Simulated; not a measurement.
# Cl2K2, a composed functional: a self-consistent calculation at fixed positions

Program: an electronic-structure code (development build), plane waves with its own PAW datasets. The cell is a known structure type with other elements put in, then strained and with its atoms displaced. It was generated, and needn't be a real material.

## Input

Lengths are in Å, energies in eV and positions fractional. Keys for the starting density, mixing and convergence are left out.

```yaml
crystal:
  lattice:
    - [4.283212, 2.541945, -0.039931]
    - [4.299518, -2.568833, -0.020072]
    - [1.284816, -2.52596, -8.706073]
  atoms:
    - { symbol: Cl, position: [0.157597, 0.532811, 0.728423] }
    - { symbol: Cl, position: [0.762615, 0.485787, 0.245068] }
    - { symbol: K, position: [0.990362, 0.947234, 0.995942] }
    - { symbol: K, position: [0.517022, 0.029622, 0.463359] }
kpoints:
  mp_grid: { grid: [4, 4, 2], shift: [0.0, 0.0, 0.5] }
magnetization:
  spin_polarized: false
scf:
  occupations: { method: fermi_dirac }
  lower_state_search: "off"
hamiltonian:
  pseudopotentials: { kind: paw }
  xc: { exchange: { rpbe: 0.62, slater: 0.38 }, correlation: lda }
basis:
  ecutwfc: 420
```

## Result

- Free energy: -5241.6563 eV per cell, -1310.4141 eV per atom (its zero depends on the PAW datasets)
- Energy extrapolated to zero smearing: -5241.6563 eV per cell
- Valence electrons: 32
- k-points at the start of the run: 16
- Spin: not polarised

Electrons near each atom are the smooth valence density's integral over a sphere (radii in Å: Cl 1.28, K 1.40). The spheres may overlap, only waves up to 11 Å⁻¹ are summed, and the values aren't ionic charges.

| Atom | Electrons |
|---|---|
| Cl 1 | 6.17 |
| Cl 2 | 6.18 |
| K 3 | 7.76 |
| K 4 | 7.77 |

Long-wave Fourier components of the smooth valence density, as its integral over the cell times exp(-iG·r), in electrons:

| h k l | d, Å | Re | Im |
|---|---|---|---|
| 0 0 1 | 8.707 | -0.52 | -1.63 |
| 0 0 2 | 4.353 | 1.88 | 1.46 |
| 0 1 1 | 4.333 | -1.42 | 1.95 |
| 1 0 0 | 4.320 | 3.33 | 1.93 |
| 1 1 0 | 4.242 | -2.07 | 3.92 |
| 0 1 0 | 4.188 | 2.12 | 1.49 |
| 1 0 -1 | 4.150 | 2.65 | -3.51 |
| 1 1 1 | 4.064 | 2.61 | -0.50 |
| 1 0 1 | 3.639 | 19.6 | 3.98 |
| 0 1 2 | 3.630 | 20.0 | 4.73 |
| 1 1 -1 | 3.604 | 19.3 | 0.14 |
| 0 1 -1 | 3.387 | 1.85 | 3.72 |
| 1 0 -2 | 3.354 | -0.97 | 2.88 |
| 1 1 2 | 3.299 | 1.66 | 2.23 |

This state isn't known to be the ground state.
